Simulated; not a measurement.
# TaAl3, PBE: a self-consistent calculation at fixed positions

Program: an electronic-structure code (development build), plane waves with its own PAW datasets. The cell matches entry 4312726 of the Crystallography Open Database, at 1.012 times its volume per atom.

## Input

Lengths are in Å, energies in eV and positions fractional. Keys for the starting density, mixing and convergence are left out.

```yaml
crystal:
  lattice:
    - [0.0, 3.85718, 0.0]
    - [3.85718, 0.0, 0.0]
    - [1.92859, 1.92859, -4.287864]
  atoms:
    - { symbol: Ta, position: [0.5, 0.5, 0.0] }
    - { symbol: Al, position: [0.0, 0.0, 0.0] }
    - { symbol: Al, position: [0.75, 0.25, 0.5] }
    - { symbol: Al, position: [0.25, 0.75, 0.5] }
kpoints:
  mp_grid: { grid: [5, 5, 4], shift: [0.5, 0.5, 0.0] }
magnetization:
  spin_polarized: false
scf:
  occupations: { method: fermi_dirac }
  lower_state_search: "off"
hamiltonian:
  pseudopotentials: { kind: paw }
  xc: pbe
basis:
  ecutwfc: 420
```

## Result

- Free energy: -11546.0522 eV per cell, -2886.5131 eV per atom (its zero depends on the PAW datasets)
- Energy extrapolated to zero smearing: -11546.0401 eV per cell
- Valence electrons: 22
- k-points at the start of the run: 33
- Spin: not polarised

Electrons near each atom are the smooth valence density's integral over a sphere (radii in Å: Ta 1.40, Al 1.40). The spheres may overlap, only waves up to 11 Å⁻¹ are summed, and the values aren't ionic charges.

| Atom | Electrons |
|---|---|
| Ta 1 | 11.30 |
| Al 2 | 2.38 |
| Al 3 | 2.32 |
| Al 4 | 2.32 |

Long-wave Fourier components of the smooth valence density, as its integral over the cell times exp(-iG·r), in electrons:

| h k l | d, Å | Re | Im |
|---|---|---|---|
| 0 0 1 | 4.288 | 7.72 | 0.00 |
| 0 1 0 | 3.518 | -6.92 | 0.00 |
| 0 1 1 | 3.518 | -6.92 | 0.00 |
| 1 0 0 | 3.518 | -6.92 | 0.00 |
| 1 0 1 | 3.518 | -6.92 | 0.00 |
| 1 1 1 | 2.727 | 5.49 | 0.00 |
| 1 -1 0 | 2.727 | 5.50 | 0.00 |
| 1 1 0 | 2.301 | 4.46 | 0.00 |
| 1 1 2 | 2.301 | 4.46 | 0.00 |
| 1 -1 1 | 2.301 | 4.45 | 0.00 |
| 1 -1 -1 | 2.301 | 4.45 | 0.00 |
| 0 1 2 | 2.297 | -4.30 | 0.00 |
| 0 1 -1 | 2.297 | -4.30 | 0.00 |
| 1 0 2 | 2.297 | -4.30 | 0.00 |

This state isn't known to be the ground state.
